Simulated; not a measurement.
# BrSr3O, BLYP: a self-consistent calculation at fixed positions

Program: an electronic-structure code (development build), plane waves with its own PAW datasets. The cell is a known structure type with other elements put in, at an estimated volume. It was generated, and needn't be a real material.

## Input

Lengths are in Å, energies in eV and positions fractional. Keys for the starting density, mixing and convergence are left out.

```yaml
crystal:
  lattice:
    - [5.212231, 0.0, 0.0]
    - [0.0, 5.212231, 0.0]
    - [0.0, 0.0, 5.212231]
  atoms:
    - { symbol: Br, position: [0.5, 0.5, 0.5] }
    - { symbol: Sr, position: [0.5, 0.0, 0.0] }
    - { symbol: Sr, position: [0.0, 0.5, 0.0] }
    - { symbol: Sr, position: [0.0, 0.0, 0.5] }
    - { symbol: O, position: [0.0, 0.0, 0.0] }
kpoints:
  mp_grid: { grid: [4, 4, 4], shift: [0.5, 0.5, 0.5] }
magnetization:
  spin_polarized: false
scf:
  occupations: { method: cold, width: 0.1884 }
  lower_state_search: "off"
hamiltonian:
  pseudopotentials: { kind: paw }
  xc: blyp
basis:
  ecutwfc: 420
```

## Result

- Free energy: -14037.7612 eV per cell, -2807.5522 eV per atom (its zero depends on the PAW datasets)
- Energy extrapolated to zero smearing: -14037.7366 eV per cell
- Valence electrons: 43
- k-points at the start of the run: 4
- Spin: not polarised

Electrons near each atom are the smooth valence density's integral over a sphere (radii in Å: Br 1.40, Sr 1.40, O 0.95). The spheres may overlap, only waves up to 11 Å⁻¹ are summed, and the values aren't ionic charges.

| Atom | Electrons |
|---|---|
| Br 1 | 6.02 |
| Sr 2 | 8.09 |
| Sr 3 | 8.09 |
| Sr 4 | 8.09 |
| O 5 | 5.62 |

Long-wave Fourier components of the smooth valence density, as its integral over the cell times exp(-iG·r), in electrons:

| h k l | d, Å | Re | Im |
|---|---|---|---|
| 0 0 1 | 5.212 | 7.58 | 0.00 |
| 0 1 0 | 5.212 | 7.58 | 0.00 |
| 1 0 0 | 5.212 | 7.58 | 0.00 |
| 0 1 1 | 3.686 | 3.29 | 0.00 |
| 0 1 -1 | 3.686 | 3.29 | 0.00 |
| 1 0 1 | 3.686 | 3.29 | 0.00 |
| 1 0 -1 | 3.686 | 3.29 | 0.00 |
| 1 1 0 | 3.686 | 3.29 | 0.00 |
| 1 -1 0 | 3.686 | 3.29 | 0.00 |
| 1 1 1 | 3.009 | -12.1 | 0.00 |
| 1 1 -1 | 3.009 | -12.1 | 0.00 |
| 1 -1 1 | 3.009 | -12.1 | 0.00 |
| 1 -1 -1 | 3.009 | -12.1 | 0.00 |
| 0 0 2 | 2.606 | 18.0 | 0.00 |

This state isn't known to be the ground state.
